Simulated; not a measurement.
# Au, r2SCAN: a self-consistent calculation at fixed positions

Program: an electronic-structure code (development build), plane waves with its own PAW datasets. The system is an isolated atom, molecule or cluster in a periodic box.

## Input

Lengths are in Å, energies in eV and positions fractional. Keys for the starting density, mixing and convergence are left out.

```yaml
crystal:
  lattice:
    - [10.654961, 0.0, 0.0]
    - [0.0, 10.653343, 0.0]
    - [0.0, 0.0, 10.316555]
  atoms:
    - { symbol: Au, position: [0.5, 0.5, 0.5], spin: 1.0 }
kpoints:
  mp_grid: { grid: [1, 1, 1], shift: [0.0, 0.0, 0.0] }
magnetization:
  spin_polarized: true
scf:
  occupations: { method: fermi_dirac }
hamiltonian:
  pseudopotentials: { kind: paw }
  xc: r2scan
basis:
  ecutwfc: 500
```

## Result

- Free energy: -13160.0847 eV per cell, -13160.0847 eV per atom (its zero depends on the PAW datasets)
- Energy extrapolated to zero smearing: -13160.0839 eV per cell
- Valence electrons: 19
- k-points at the start of the run: 1
- Spin: collinear
- Total spin moment of the cell: about 1.0 μB

Electrons near each atom are the smooth valence density's integral over a sphere (radii in Å: Au 1.40). The spheres may overlap, only waves up to 11 Å⁻¹ are summed, and the values aren't ionic charges. The spin moments are the program's own, from other spheres that don't overlap.

| Atom | Electrons | Spin moment, μB |
|---|---|---|
| Au 1 | 17.59 | 1.00 |

Long-wave Fourier components of the smooth valence density, as its integral over the cell times exp(-iG·r), in electrons:

| h k l | d, Å | Re | Im |
|---|---|---|---|
| 1 0 0 | 10.655 | -18.2 | 0.00 |
| 0 1 0 | 10.653 | -18.2 | 0.00 |
| 0 0 1 | 10.317 | -18.2 | 0.00 |
| 1 1 0 | 7.534 | 17.5 | 0.00 |
| 1 -1 0 | 7.534 | 17.5 | 0.00 |
| 1 0 1 | 7.412 | 17.4 | 0.00 |
| 1 0 -1 | 7.412 | 17.4 | 0.00 |
| 0 1 1 | 7.411 | 17.4 | 0.00 |
| 0 1 -1 | 7.411 | 17.4 | 0.00 |
| 1 1 1 | 6.084 | -16.7 | 0.00 |
| 1 1 -1 | 6.084 | -16.7 | 0.00 |
| 1 -1 1 | 6.084 | -16.7 | 0.00 |
| 1 -1 -1 | 6.084 | -16.7 | 0.00 |
| 2 0 0 | 5.327 | 16.1 | 0.00 |

This state isn't known to be the ground state.
